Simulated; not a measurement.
# Pb2Ti2O6, r2SCAN +U: a self-consistent calculation at fixed positions

Program: an electronic-structure code (development build), plane waves with its own PAW datasets. The cell matches entry 2107532 of the Crystallography Open Database, at 0.980 times its volume per atom.

## Input

Lengths are in Å, energies in eV and positions fractional. Keys for the starting density, mixing and convergence are left out.

```yaml
crystal:
  lattice:
    - [3.94047337, 0.0, 3.94047337]
    - [0.0, 3.94047337, 0.0]
    - [3.94047337, 0.0, -3.94047337]
  atoms:
    - { symbol: Pb, position: [0.0, 0.0, 0.0] }
    - { symbol: Pb, position: [0.5, 0.0, 0.5] }
    - { symbol: Ti, position: [0.0, 0.5, 0.5] }
    - { symbol: Ti, position: [0.5, 0.5, 0.0] }
    - { symbol: O, position: [0.25, 0.5, 0.75] }
    - { symbol: O, position: [0.75, 0.5, 0.25] }
    - { symbol: O, position: [0.0, 0.0, 0.5] }
    - { symbol: O, position: [0.5, 0.0, 0.0] }
    - { symbol: O, position: [0.25, 0.5, 0.25] }
    - { symbol: O, position: [0.75, 0.5, 0.75] }
kpoints:
  mp_grid: { grid: [3, 5, 3], shift: [0.5, 0.0, 0.5] }
magnetization:
  spin_polarized: false
scf:
  occupations: { method: fermi_dirac }
hamiltonian:
  pseudopotentials: { kind: paw }
  xc: r2scan
  hubbard:
    projectors: all-electron-ortho-atomic
    sites: [{ species: Ti, l: d, u: 6.24, j: 0.48 }]
basis:
  ecutwfc: 500
```

## Result

- Free energy: -32262.1674 eV per cell, -3226.2167 eV per atom (its zero depends on the PAW datasets)
- Energy extrapolated to zero smearing: -32262.1674 eV per cell
- Valence electrons: 88
- k-points at the start of the run: 9
- Spin: not polarised

Electrons near each atom are the smooth valence density's integral over a sphere (radii in Å: Pb 1.40, Ti 1.40, O 0.95). The spheres may overlap, only waves up to 11 Å⁻¹ are summed, and the values aren't ionic charges.

| Atom | Electrons |
|---|---|
| Pb 1 | 11.78 |
| Pb 2 | 11.78 |
| Ti 3 | 11.70 |
| Ti 4 | 11.70 |
| O 5 | 5.77 |
| O 6 | 5.77 |
| O 7 | 5.77 |
| O 8 | 5.77 |
| O 9 | 5.77 |
| O 10 | 5.77 |

Eigenvalues of the Hubbard occupation matrices (for one spin):

- Ti 3 3d: 0.14 0.14 0.14 0.29 0.29
- Ti 4 3d: 0.14 0.14 0.14 0.29 0.29

Long-wave Fourier components of the smooth valence density, as its integral over the cell times exp(-iG·r), in electrons:

| h k l | d, Å | Re | Im |
|---|---|---|---|
| 1 0 1 | 3.941 | -8.50 | 0.00 |
| 0 1 0 | 3.941 | -8.50 | 0.00 |
| 1 0 -1 | 3.941 | -8.50 | 0.00 |
| 1 1 1 | 2.786 | 18.3 | 0.00 |
| 1 -1 1 | 2.786 | 18.3 | 0.00 |
| 2 0 0 | 2.786 | 18.3 | 0.00 |
| 0 0 2 | 2.786 | 18.3 | 0.00 |
| 1 1 -1 | 2.786 | 18.3 | 0.00 |
| 1 -1 -1 | 2.786 | 18.3 | 0.00 |
| 0 1 2 | 2.275 | 21.3 | 0.00 |
| 0 1 -2 | 2.275 | 21.3 | 0.00 |
| 2 1 0 | 2.275 | 21.3 | 0.00 |
| 2 -1 0 | 2.275 | 21.3 | 0.00 |
| 2 0 2 | 1.970 | 35.7 | 0.00 |

This state isn't known to be the ground state.
